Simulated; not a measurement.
# CeCuGe3, PBE +U: a self-consistent calculation at fixed positions

Program: an electronic-structure code (development build), plane waves with its own PAW datasets. The cell is a known structure type with other elements put in, then strained and with its atoms displaced. It was generated, and needn't be a real material.

## Input

Lengths are in Å, energies in eV and positions fractional. Keys for the starting density, mixing and convergence are left out.

```yaml
crystal:
  lattice:
    - [-0.053145, 4.153247, 0.029031]
    - [4.109899, -0.053145, 0.018111]
    - [2.006132, 2.014393, -5.035904]
  atoms:
    - { symbol: Ce, position: [0.156632, 0.140483, 0.715787] }
    - { symbol: Cu, position: [0.513182, 0.508463, 0.962132] }
    - { symbol: Ge, position: [0.872554, 0.379121, 0.225889] }
    - { symbol: Ge, position: [0.394666, 0.905436, 0.230809] }
    - { symbol: Ge, position: [0.737566, 0.758057, 0.516125] }
kpoints:
  mp_grid: { grid: [5, 5, 4], shift: [0.0, 0.5, 0.5] }
magnetization:
  spin_polarized: false
scf:
  occupations: { method: fermi_dirac }
hamiltonian:
  pseudopotentials: { kind: paw }
  xc: pbe
  hubbard:
    projectors: atomic
    sites:
      - { species: Ce, l: f, u_eff: 2.35 }
      - { species: Cu, l: d, u_eff: 6.37 }
basis:
  ecutwfc: 420
```

## Result

- Free energy: -26084.8860 eV per cell, -5216.9772 eV per atom (its zero depends on the PAW datasets)
- Energy extrapolated to zero smearing: -26084.8075 eV per cell
- Valence electrons: 73
- k-points at the start of the run: 50
- Spin: not polarised

Electrons near each atom are the smooth valence density's integral over a sphere (radii in Å: Ce 1.40, Cu 1.40, Ge 1.40). The spheres may overlap, only waves up to 11 Å⁻¹ are summed, and the values aren't ionic charges.

| Atom | Electrons |
|---|---|
| Ce 1 | 9.44 |
| Cu 2 | 19.04 |
| Ge 3 | 13.22 |
| Ge 4 | 13.23 |
| Ge 5 | 13.42 |

Eigenvalues of the Hubbard occupation matrices (for one spin):

- Ce 1 4f: 0.02 0.02 0.03 0.03 0.04 0.05 0.42
- Cu 2 3d: 0.99 0.99 0.99 0.99 0.99

Long-wave Fourier components of the smooth valence density, as its integral over the cell times exp(-iG·r), in electrons:

| h k l | d, Å | Re | Im |
|---|---|---|---|
| 0 0 1 | 5.059 | 6.19 | -10.4 |
| 1 0 0 | 3.860 | -14.3 | 7.99 |
| 1 0 1 | 3.822 | -10.4 | -7.39 |
| 0 1 0 | 3.819 | -10.2 | 5.42 |
| 0 1 1 | 3.795 | -14.9 | -10.3 |
| 1 -1 0 | 2.959 | 9.26 | -0.70 |
| 1 1 1 | 2.884 | 9.23 | 0.92 |
| 1 0 -1 | 2.636 | -15.4 | -6.27 |
| 0 1 -1 | 2.619 | -14.7 | -5.95 |
| 1 0 2 | 2.600 | -12.8 | 4.41 |
| 0 1 2 | 2.595 | -14.8 | 5.62 |
| 1 -1 -1 | 2.558 | 1.98 | -26.1 |
| 1 -1 1 | 2.550 | 0.70 | 23.0 |
| 0 0 2 | 2.530 | 0.86 | -1.61 |

This state isn't known to be the ground state.
